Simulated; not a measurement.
# Sr2F12Cr2, PBE +U: a self-consistent calculation at fixed positions

Program: an electronic-structure code (development build), plane waves with its own PAW datasets. The cell matches entry 1525279 of the Crystallography Open Database, at 1.034 times its volume per atom.

## Input

Lengths are in Å, energies in eV and positions fractional. Keys for the starting density, mixing and convergence are left out.

```yaml
crystal:
  lattice:
    - [3.59435468, -2.07520009, 4.62664081]
    - [-3.59435468, 2.07520009, 2.3133204]
    - [3.59435468, 6.22560028, 0.0]
  atoms:
    - { symbol: Sr, position: [0.0, 0.5, 0.5] }
    - { symbol: Sr, position: [0.5, 0.5, 0.0] }
    - { symbol: F, position: [0.263, 0.888, 0.0] }
    - { symbol: F, position: [0.763, 0.888, 0.5] }
    - { symbol: F, position: [0.0755, 0.263, 0.1875] }
    - { symbol: F, position: [0.5755, 0.263, 0.6875] }
    - { symbol: F, position: [0.0755, 0.263, 0.8125] }
    - { symbol: F, position: [0.5755, 0.263, 0.3125] }
    - { symbol: F, position: [0.237, 0.112, 0.5] }
    - { symbol: F, position: [0.737, 0.112, 0.0] }
    - { symbol: F, position: [0.4245, 0.737, 0.6875] }
    - { symbol: F, position: [0.9245, 0.737, 0.1875] }
    - { symbol: F, position: [0.4245, 0.737, 0.3125] }
    - { symbol: F, position: [0.9245, 0.737, 0.8125] }
    - { symbol: Cr, position: [0.0, 0.0, 0.0] }
    - { symbol: Cr, position: [0.5, 0.0, 0.5] }
kpoints:
  mp_grid: { grid: [3, 4, 3], shift: [0.5, 0.5, 0.5] }
magnetization:
  spin_polarized: true
scf:
  occupations: { method: gaussian, width: 0.0912 }
hamiltonian:
  pseudopotentials: { kind: paw }
  xc: pbe
  hubbard:
    projectors: all-electron-ortho-atomic
    sites: [{ species: Cr, l: d, u: 5.18, j: 0.86 }]
basis:
  ecutwfc: 420
```

## Result

- Free energy: -23552.3236 eV per cell, -1472.0202 eV per atom (its zero depends on the PAW datasets)
- Energy extrapolated to zero smearing: -23552.3236 eV per cell
- Valence electrons: 132
- k-points at the start of the run: 18 (the crystal's symmetry wasn't imposed)
- Spin: collinear
- Total spin moment of the cell: about 4.0 μB

Electrons near each atom are the smooth valence density's integral over a sphere (radii in Å: Sr 1.40, F 0.96, Cr 1.40). The spheres may overlap, only waves up to 11 Å⁻¹ are summed, and the values aren't ionic charges. The spin moments are the program's own, from other spheres that don't overlap.

| Atom | Electrons | Spin moment, μB |
|---|---|---|
| Sr 1 | 7.91 | 0.00 |
| Sr 2 | 7.91 | 0.00 |
| F 3 | 6.73 | 0.00 |
| F 4 | 6.73 | 0.00 |
| F 5 | 6.74 | 0.01 |
| F 6 | 6.73 | 0.00 |
| F 7 | 6.73 | 0.00 |
| F 8 | 6.74 | 0.01 |
| F 9 | 6.73 | 0.00 |
| F 10 | 6.73 | 0.00 |
| F 11 | 6.74 | 0.01 |
| F 12 | 6.73 | 0.00 |
| F 13 | 6.73 | 0.00 |
| F 14 | 6.74 | 0.01 |
| Cr 15 | 15.19 | 1.60 |
| Cr 16 | 15.19 | 1.60 |

Long-wave Fourier components of the smooth valence density, as its integral over the cell times exp(-iG·r), in electrons:

| h k l | d, Å | Re | Im |
|---|---|---|---|
| 1 0 1 | 4.634 | 24.3 | 0.00 |
| 0 1 0 | 4.634 | 24.2 | 0.00 |
| 1 0 -1 | 4.634 | 24.3 | 0.00 |
| 0 1 -1 | 3.895 | 0.03 | 0.00 |
| 0 1 1 | 3.895 | -0.03 | 0.00 |
| 1 -1 1 | 3.594 | 21.2 | 0.00 |
| 0 0 2 | 3.594 | 21.2 | 0.00 |
| 1 -1 -1 | 3.594 | 21.2 | 0.00 |
| 1 0 2 | 3.092 | -0.03 | 0.00 |
| 1 0 -2 | 3.092 | 0.03 | 0.00 |
| 2 0 0 | 3.031 | 31.6 | 0.00 |
| 1 1 -1 | 3.031 | 31.5 | 0.00 |
| 1 1 1 | 3.031 | 31.5 | 0.00 |
| 0 1 -2 | 2.840 | 27.4 | 0.00 |

This state isn't known to be the ground state.
